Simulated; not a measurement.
# Se4Au2O10, a composed functional: a self-consistent calculation at fixed positions

Program: an electronic-structure code (development build), plane waves with its own PAW datasets. The cell is a known structure type with other elements put in, then strained and with its atoms displaced. It was generated, and needn't be a real material.

## Input

Lengths are in Å, energies in eV and positions fractional. Keys for the starting density, mixing and convergence are left out.

```yaml
crystal:
  lattice:
    - [0.014689, 4.894016, -0.021924]
    - [6.254938, -2.428326, 0.000911]
    - [3.032893, 0.042382, -7.534985]
  atoms:
    - { symbol: Se, position: [0.183125, 0.265528, 0.164533] }
    - { symbol: Se, position: [0.911268, 0.685463, 0.319442] }
    - { symbol: Se, position: [0.791922, 0.703851, 0.830497] }
    - { symbol: Se, position: [0.08827, 0.294141, 0.668937] }
    - { symbol: Au, position: [0.519038, 0.989175, 0.507802] }
    - { symbol: Au, position: [0.479984, 0.973488, 0.020174] }
    - { symbol: O, position: [0.869863, 0.994987, 0.264894] }
    - { symbol: O, position: [0.116722, 0.004963, 0.752957] }
    - { symbol: O, position: [0.382614, 0.243582, 0.347784] }
    - { symbol: O, position: [0.150451, 0.731683, 0.150026] }
    - { symbol: O, position: [0.5835, 0.735398, 0.657285] }
    - { symbol: O, position: [0.879024, 0.278216, 0.832214] }
    - { symbol: O, position: [0.417934, 0.270173, 0.012027] }
    - { symbol: O, position: [0.138311, 0.751106, 0.490743] }
    - { symbol: O, position: [0.593478, 0.763963, 0.981198] }
    - { symbol: O, position: [0.854898, 0.230649, 0.527443] }
kpoints:
  mp_grid: { grid: [4, 3, 3], shift: [0.5, 0.5, 0.0] }
magnetization:
  spin_polarized: false
scf:
  occupations: { method: fermi_dirac }
  lower_state_search: "off"
hamiltonian:
  pseudopotentials: { kind: paw }
  xc: { exchange: r2scan, correlation: pbesol }
basis:
  ecutwfc: 500
```

## Result

- Free energy: -53967.0260 eV per cell, -3372.9391 eV per atom (its zero depends on the PAW datasets)
- Energy extrapolated to zero smearing: -53966.9557 eV per cell
- Valence electrons: 162
- k-points at the start of the run: 18
- Spin: not polarised

Electrons near each atom are the smooth valence density's integral over a sphere (radii in Å: Se 1.40, Au 1.40, O 0.95). The spheres may overlap, only waves up to 11 Å⁻¹ are summed, and the values aren't ionic charges.

| Atom | Electrons |
|---|---|
| Se 1 | 16.30 |
| Se 2 | 15.74 |
| Se 3 | 15.72 |
| Se 4 | 16.64 |
| Au 5 | 18.41 |
| Au 6 | 18.61 |
| O 7 | 5.69 |
| O 8 | 5.69 |
| O 9 | 5.72 |
| O 10 | 5.96 |
| O 11 | 5.84 |
| O 12 | 5.85 |
| O 13 | 5.83 |
| O 14 | 5.68 |
| O 15 | 5.88 |
| O 16 | 5.91 |

Long-wave Fourier components of the smooth valence density, as its integral over the cell times exp(-iG·r), in electrons:

| h k l | d, Å | Re | Im |
|---|---|---|---|
| 0 0 1 | 7.530 | 0.45 | -0.21 |
| 0 1 0 | 5.806 | 27.5 | 2.74 |
| 0 1 1 | 5.758 | -0.22 | 0.07 |
| 1 0 0 | 4.513 | 4.36 | -0.17 |
| 1 -1 0 | 4.506 | 1.24 | 4.47 |
| 1 0 1 | 4.164 | -27.1 | -3.33 |
| 1 -1 -1 | 4.124 | 29.1 | -4.99 |
| 0 1 -1 | 3.939 | -1.25 | 4.56 |
| 0 1 2 | 3.895 | 1.53 | -3.25 |
| 0 0 2 | 3.765 | 2.77 | -6.00 |
| 1 -1 1 | 3.652 | -3.93 | -0.79 |
| 1 0 -1 | 3.632 | 1.76 | -3.08 |
| 1 1 1 | 3.167 | 20.4 | -2.70 |
| 1 -2 -1 | 3.144 | -25.3 | 1.11 |

This state isn't known to be the ground state.
